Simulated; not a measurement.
# Ba2Ag2Bi2, revPBE: a self-consistent calculation at fixed positions

Program: an electronic-structure code (development build), plane waves with its own PAW datasets. The cell is strained, with displaced atoms. It was generated, and needn't be a real material.

## Input

Lengths are in Å, energies in eV and positions fractional. Keys for the starting density, mixing and convergence are left out.

```yaml
crystal:
  lattice:
    - [4.783437, -0.093904, 0.08037]
    - [-2.473042, 4.258176, -0.001175]
    - [0.148389, 0.083167, 9.039481]
  atoms:
    - { symbol: Ba, position: [0.995069, 0.998781, 0.000609] }
    - { symbol: Ba, position: [0.991133, 0.993183, 0.502074] }
    - { symbol: Ag, position: [0.328997, 0.668577, 0.247723] }
    - { symbol: Ag, position: [0.667283, 0.350682, 0.754181] }
    - { symbol: Bi, position: [0.341926, 0.663182, 0.74541] }
    - { symbol: Bi, position: [0.671068, 0.332322, 0.248489] }
kpoints:
  mp_grid: { grid: [5, 4, 2], shift: [0.0, 0.5, 0.5] }
magnetization:
  spin_polarized: false
scf:
  occupations: { method: cold, width: 0.0215 }
  lower_state_search: "off"
hamiltonian:
  pseudopotentials: { kind: paw }
  xc: revpbe
basis:
  ecutwfc: 420
```

## Result

- Free energy: -51923.9920 eV per cell, -8653.9987 eV per atom (its zero depends on the PAW datasets)
- Energy extrapolated to zero smearing: -51923.9920 eV per cell
- Valence electrons: 88
- k-points at the start of the run: 20
- Spin: not polarised

Electrons near each atom are the smooth valence density's integral over a sphere (radii in Å: Ba 1.40, Ag 1.40, Bi 1.40). The spheres may overlap, only waves up to 11 Å⁻¹ are summed, and the values aren't ionic charges.

| Atom | Electrons |
|---|---|
| Ba 1 | 7.39 |
| Ba 2 | 7.39 |
| Ag 3 | 18.14 |
| Ag 4 | 18.15 |
| Bi 5 | 13.06 |
| Bi 6 | 13.05 |

Long-wave Fourier components of the smooth valence density, as the integral over the cell of the density times exp(-iG·r), in electrons:

| h k l | d, Å | Re | Im |
|---|---|---|---|
| 0 0 1 | 9.034 | 0.47 | 0.07 |
| 0 0 2 | 4.517 | -41.7 | -0.68 |
| 1 -1 0 | 4.228 | -13.6 | -0.27 |
| 0 1 0 | 4.208 | -16.3 | 1.13 |
| 1 0 0 | 4.087 | -14.7 | 0.73 |
| 1 -1 1 | 3.859 | 8.07 | 2.41 |
| 0 1 1 | 3.843 | 7.12 | -2.32 |
| 1 -1 -1 | 3.800 | -8.49 | -3.32 |
| 0 1 -1 | 3.787 | -7.61 | 1.04 |
| 1 0 1 | 3.779 | -8.61 | -0.59 |
| 1 0 -1 | 3.671 | 8.34 | 1.27 |
| 1 -1 2 | 3.118 | 28.7 | 0.67 |
| 0 1 2 | 3.109 | 30.7 | -0.57 |
| 1 0 2 | 3.090 | 26.9 | 0.17 |

This state isn't known to be the ground state.
